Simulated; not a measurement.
# Pr2Ge4Li4, RPBE: a self-consistent calculation at fixed positions

Program: an electronic-structure code (development build), plane waves with its own PAW datasets. The cell is a crystal's, with a point defect. It was generated, and needn't be a real material.

## Input

Lengths are in Å, energies in eV and positions fractional. Keys for the starting density, mixing and convergence are left out.

```yaml
crystal:
  lattice:
    - [0.03519, 6.788923, 0.044173]
    - [4.524384, 0.022839, 0.103692]
    - [2.10778, 3.358323, -7.187343]
  atoms:
    - { symbol: Pr, position: [0.999881, 0.989989, 0.968357] }
    - { symbol: Pr, position: [0.383347, 0.888478, 0.255805] }
    - { symbol: Ge, position: [0.70975, 0.533392, 0.005614] }
    - { symbol: Ge, position: [0.327782, 0.488952, 0.976536] }
    - { symbol: Ge, position: [0.209256, 0.255475, 0.583991] }
    - { symbol: Ge, position: [0.77396, 0.747456, 0.45306] }
    - { symbol: Li, position: [0.621614, 0.300536, 0.343458] }
    - { symbol: Li, position: [0.027465, 0.372876, 0.318742] }
    - { symbol: Li, position: [0.379823, 0.655357, 0.659463] }
    - { symbol: Li, position: [0.000554, 0.676938, 0.642339] }
kpoints:
  mp_grid: { grid: [3, 4, 3], shift: [0.5, 0.0, 0.0] }
magnetization:
  spin_polarized: false
scf:
  occupations: { method: fermi_dirac }
  lower_state_search: "off"
hamiltonian:
  pseudopotentials: { kind: paw }
  xc: rpbe
basis:
  ecutwfc: 420
```

## Result

- Free energy: -31914.7307 eV per cell, -3191.4731 eV per atom (its zero depends on the PAW datasets)
- Energy extrapolated to zero smearing: -31914.2846 eV per cell
- Valence electrons: 94
- k-points at the start of the run: 19
- Spin: not polarised

Electrons near each atom are the smooth valence density's integral over a sphere (radii in Å: Pr 1.40, Ge 1.40, Li 1.40). The spheres may overlap, only waves up to 11 Å⁻¹ are summed, and the values aren't ionic charges.

| Atom | Electrons |
|---|---|
| Pr 1 | 10.44 |
| Pr 2 | 10.37 |
| Ge 3 | 12.95 |
| Ge 4 | 12.78 |
| Ge 5 | 12.92 |
| Ge 6 | 12.69 |
| Li 7 | 2.87 |
| Li 8 | 2.79 |
| Li 9 | 2.95 |
| Li 10 | 2.89 |

Long-wave Fourier components of the smooth valence density, as its integral over the cell times exp(-iG·r), in electrons:

| h k l | d, Å | Re | Im |
|---|---|---|---|
| 0 0 1 | 7.255 | 6.80 | -4.83 |
| 1 0 0 | 6.179 | -0.01 | -5.97 |
| 1 0 1 | 6.119 | 3.68 | 9.85 |
| 0 1 0 | 4.374 | -13.2 | 7.61 |
| 0 1 1 | 4.260 | -3.63 | -5.34 |
| 1 0 -1 | 3.963 | -12.2 | -7.00 |
| 1 0 2 | 3.916 | -6.75 | 9.68 |
| 1 1 1 | 3.780 | 21.7 | 1.23 |
| 1 -1 0 | 3.746 | 28.3 | 0.17 |
| 0 0 2 | 3.627 | 31.0 | 1.74 |
| 1 1 0 | 3.417 | -8.98 | -6.65 |
| 2 0 1 | 3.394 | 11.2 | 3.34 |
| 0 1 -1 | 3.382 | -18.4 | 5.16 |
| 1 -1 1 | 3.372 | -4.04 | 9.50 |

This state isn't known to be the ground state.
